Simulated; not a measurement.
# CsZn4As3, r2SCAN with spin-orbit coupling: a self-consistent calculation at fixed positions

Program: an electronic-structure code (development build), plane waves with its own PAW datasets. The cell is strained, with displaced atoms. It was generated, and needn't be a real material.

## Input

Lengths are in Å, energies in eV and positions fractional. Keys for the starting density, mixing and convergence are left out.

```yaml
crystal:
  lattice:
    - [4.155102, 0.00205, -0.001117]
    - [0.00205, 4.154881, 0.002486]
    - [-0.002826, 0.006288, 10.516013]
  atoms:
    - { symbol: Cs, position: [0.93936, 0.070936, 0.512282] }
    - { symbol: Zn, position: [0.02259, 0.478188, 0.169047] }
    - { symbol: Zn, position: [0.442605, 0.016132, 0.157022] }
    - { symbol: Zn, position: [0.039717, 0.530402, 0.84898] }
    - { symbol: Zn, position: [0.484466, 0.019596, 0.848283] }
    - { symbol: As, position: [0.494206, 0.493811, 0.266586] }
    - { symbol: As, position: [0.48186, 0.415845, 0.715322] }
    - { symbol: As, position: [0.966286, 0.998739, 0.00569] }
kpoints:
  mp_grid: { grid: [4, 4, 2], shift: [0.5, 0.5, 0.0] }
magnetization:
  noncollinear: true
  spin_orbit: true
scf:
  occupations: { method: fermi_dirac }
hamiltonian:
  pseudopotentials: { kind: paw_fr }
  xc: r2scan
basis:
  ecutwfc: 500
```

## Result

- Free energy: -33553.6041 eV per cell, -4194.2005 eV per atom (its zero depends on the PAW datasets)
- Energy extrapolated to zero smearing: -33553.6039 eV per cell
- Valence electrons: 102
- k-points at the start of the run: 16
- Spin: spinor wavefunctions, with every site's spin moment under 0.01 μB

Electrons near each atom are the smooth valence density's integral over a sphere (radii in Å: Cs 1.40, Zn 1.40, As 1.40). The spheres may overlap, only waves up to 11 Å⁻¹ are summed, and the values aren't ionic charges.

| Atom | Electrons |
|---|---|
| Cs 1 | 6.70 |
| Zn 2 | 11.50 |
| Zn 3 | 11.46 |
| Zn 4 | 11.28 |
| Zn 5 | 11.45 |
| As 6 | 14.45 |
| As 7 | 14.33 |
| As 8 | 14.27 |

Long-wave Fourier components of the smooth valence density, as its integral over the cell times exp(-iG·r), in electrons:

| h k l | d, Å | Re | Im |
|---|---|---|---|
| 0 0 1 | 10.516 | 27.2 | -1.04 |
| 0 0 2 | 5.258 | -22.1 | -3.40 |
| 1 0 0 | 4.155 | -7.61 | -5.68 |
| 0 1 0 | 4.155 | -6.02 | -10.3 |
| 0 1 1 | 3.866 | 14.7 | 4.65 |
| 1 0 -1 | 3.865 | 11.1 | -2.45 |
| 1 0 1 | 3.864 | 10.1 | -4.07 |
| 0 1 -1 | 3.863 | 8.66 | 0.47 |
| 0 0 3 | 3.505 | -18.0 | 5.32 |
| 0 1 2 | 3.262 | 28.8 | 4.56 |
| 1 0 -2 | 3.261 | 33.6 | 6.86 |
| 1 0 2 | 3.259 | 31.3 | 8.86 |
| 0 1 -2 | 3.258 | 38.3 | 4.86 |
| 1 1 0 | 2.939 | -1.67 | 10.4 |

This state isn't known to be the ground state.
